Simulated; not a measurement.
# Ce2S2F2, PBE with spin-orbit coupling: a self-consistent calculation at fixed positions

Program: an electronic-structure code (development build), plane waves with its own PAW datasets. The cell is a known structure type with other elements put in, at an estimated volume. It was generated, and needn't be a real material.

## Input

Lengths are in Å, energies in eV and positions fractional. Keys for the starting density, mixing and convergence are left out.

```yaml
crystal:
  lattice:
    - [4.055305, 0.0, 0.0]
    - [0.0, 4.055305, 0.0]
    - [0.0, 0.0, 7.024028]
  atoms:
    - { symbol: Ce, position: [0.25, 0.25, 0.23005], spin: 1, spin_axis: [1.0, 0.0, 0.0] }
    - { symbol: Ce, position: [0.75, 0.75, 0.76995], spin: 1, spin_axis: [-0.5, 0.86602, 0.0] }
    - { symbol: S, position: [0.25, 0.25, 0.6504] }
    - { symbol: S, position: [0.75, 0.75, 0.3496] }
    - { symbol: F, position: [0.75, 0.25, 0.0] }
    - { symbol: F, position: [0.25, 0.75, 0.0] }
kpoints:
  mp_grid: { grid: [5, 5, 3], shift: [0.0, 0.0, 0.0] }
magnetization:
  noncollinear: true
  spin_orbit: true
scf:
  occupations: { method: fermi_dirac, width: 0.0306 }
hamiltonian:
  pseudopotentials: { kind: paw_fr }
  xc: pbe
basis:
  ecutwfc: 420
```

## Result

- Free energy: -16595.9076 eV per cell, -2765.9846 eV per atom (its zero depends on the PAW datasets)
- Energy extrapolated to zero smearing: -16595.9054 eV per cell
- Valence electrons: 50
- k-points at the start of the run: 50
- Spin: spinor wavefunctions
- Total spin moment of the cell: about (0.0, 0.8, 0.0) μB

Electrons near each atom are the smooth valence density's integral over a sphere (radii in Å: Ce 1.40, S 1.32, F 0.96). The spheres may overlap, only waves up to 11 Å⁻¹ are summed, and the values aren't ionic charges. The spin moments are the program's own, under a smooth weight round each atom that overlaps its neighbours', so an atom can show some of a neighbour's spin and they needn't add up to the total.

| Atom | Electrons | Spin moment (x, y, z), μB |
|---|---|---|
| Ce 1 | 9.20 | 0.31, 0.34, 0.00 |
| Ce 2 | 9.20 | -0.31, 0.34, 0.00 |
| S 3 | 5.37 | 0.00, -0.01, 0.00 |
| S 4 | 5.37 | 0.00, -0.01, 0.00 |
| F 5 | 6.70 | 0.00, 0.01, 0.00 |
| F 6 | 6.70 | 0.00, 0.00, 0.00 |

Long-wave Fourier components of the smooth valence density, as its integral over the cell times exp(-iG·r), in electrons:

| h k l | d, Å | Re | Im |
|---|---|---|---|
| 0 0 1 | 7.024 | 9.63 | 0.00 |
| 0 0 2 | 3.512 | -1.62 | 0.00 |
| 0 1 1 | 3.512 | -5.91 | 0.00 |
| 0 1 -1 | 3.512 | 5.91 | 0.00 |
| 1 0 1 | 3.512 | -5.91 | 0.00 |
| 1 0 -1 | 3.512 | 5.91 | 0.00 |
| 1 1 0 | 2.868 | -2.74 | 0.00 |
| 1 -1 0 | 2.868 | 2.74 | 0.00 |
| 0 1 2 | 2.655 | -5.78 | 0.00 |
| 0 1 -2 | 2.655 | 5.78 | 0.00 |
| 1 0 2 | 2.655 | -5.78 | 0.00 |
| 1 0 -2 | 2.655 | 5.78 | 0.00 |
| 1 1 1 | 2.655 | 11.8 | 0.00 |
| 1 1 -1 | 2.655 | 11.8 | 0.00 |

This state isn't known to be the ground state. An open f shell has many self-consistent states, and a run often ends in a higher one.
